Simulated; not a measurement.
# BO4GeHo, revPBE: a self-consistent calculation at fixed positions

Program: an electronic-structure code (development build), plane waves with its own PAW datasets. The cell is a known structure type with other elements put in, then strained and with its atoms displaced. It was generated, and needn't be a real material.

## Input

Lengths are in Å, energies in eV and positions fractional. Keys for the starting density, mixing and convergence are left out.

```yaml
crystal:
  lattice:
    - [-0.051627, 4.768287, -0.013232]
    - [4.772815, -0.051627, -0.008175]
    - [2.36686, 2.368472, -3.683458]
  atoms:
    - { symbol: B, position: [0.782451, 0.265584, 0.495442] }
    - { symbol: O, position: [0.393936, 0.288194, 0.750644] }
    - { symbol: O, position: [0.680692, 0.150347, 0.276721] }
    - { symbol: O, position: [0.85334, 0.963613, 0.712841] }
    - { symbol: O, position: [0.013307, 0.580783, 0.26605] }
    - { symbol: Ge, position: [0.982381, 0.995292, 0.996336] }
    - { symbol: Ho, position: [0.490793, 0.484213, 0.014362] }
kpoints:
  mp_grid: { grid: [5, 5, 5], shift: [0.0, 0.0, 0.5] }
magnetization:
  spin_polarized: false
scf:
  occupations: { method: fermi_dirac }
  lower_state_search: "off"
hamiltonian:
  pseudopotentials: { kind: paw }
  xc: revpbe
total_charge: -2
basis:
  ecutwfc: 420
```

## Result

- Free energy: -18031.5316 eV per cell, -2575.9331 eV per atom (its zero depends on the PAW datasets)
- Energy extrapolated to zero smearing: -18031.2578 eV per cell
- Valence electrons: 64
- k-points at the start of the run: 63
- Spin: not polarised

Electrons near each atom are the smooth valence density's integral over a sphere (radii in Å: B 1.15, O 0.95, Ge 1.40, Ho 1.40). The spheres may overlap, only waves up to 11 Å⁻¹ are summed, and the values aren't ionic charges.

| Atom | Electrons |
|---|---|
| B 1 | 4.49 |
| O 2 | 5.88 |
| O 3 | 5.89 |
| O 4 | 5.97 |
| O 5 | 6.05 |
| Ge 6 | 14.49 |
| Ho 7 | 19.83 |

Long-wave Fourier components of the smooth valence density, as its integral over the cell times exp(-iG·r), in electrons:

| h k l | d, Å | Re | Im |
|---|---|---|---|
| 1 0 1 | 4.009 | -3.03 | -5.30 |
| 0 1 1 | 4.008 | -4.00 | 7.37 |
| 0 1 0 | 3.995 | -2.95 | -8.50 |
| 1 0 0 | 3.989 | -2.86 | 7.17 |
| 0 0 1 | 3.673 | 22.0 | -1.28 |
| 1 -1 0 | 3.410 | 22.1 | -0.51 |
| 1 1 1 | 3.337 | 21.2 | 2.66 |
| 1 -1 1 | 2.501 | 20.8 | 12.1 |
| 1 -1 -1 | 2.497 | 22.7 | -12.9 |
| 1 1 2 | 2.478 | 22.8 | -11.7 |
| 1 1 0 | 2.462 | 19.6 | 15.4 |
| 0 2 1 | 2.386 | 9.62 | 1.47 |
| 2 0 1 | 2.384 | 9.85 | 0.35 |
| 1 0 2 | 2.183 | -3.54 | -0.69 |

This state isn't known to be the ground state.
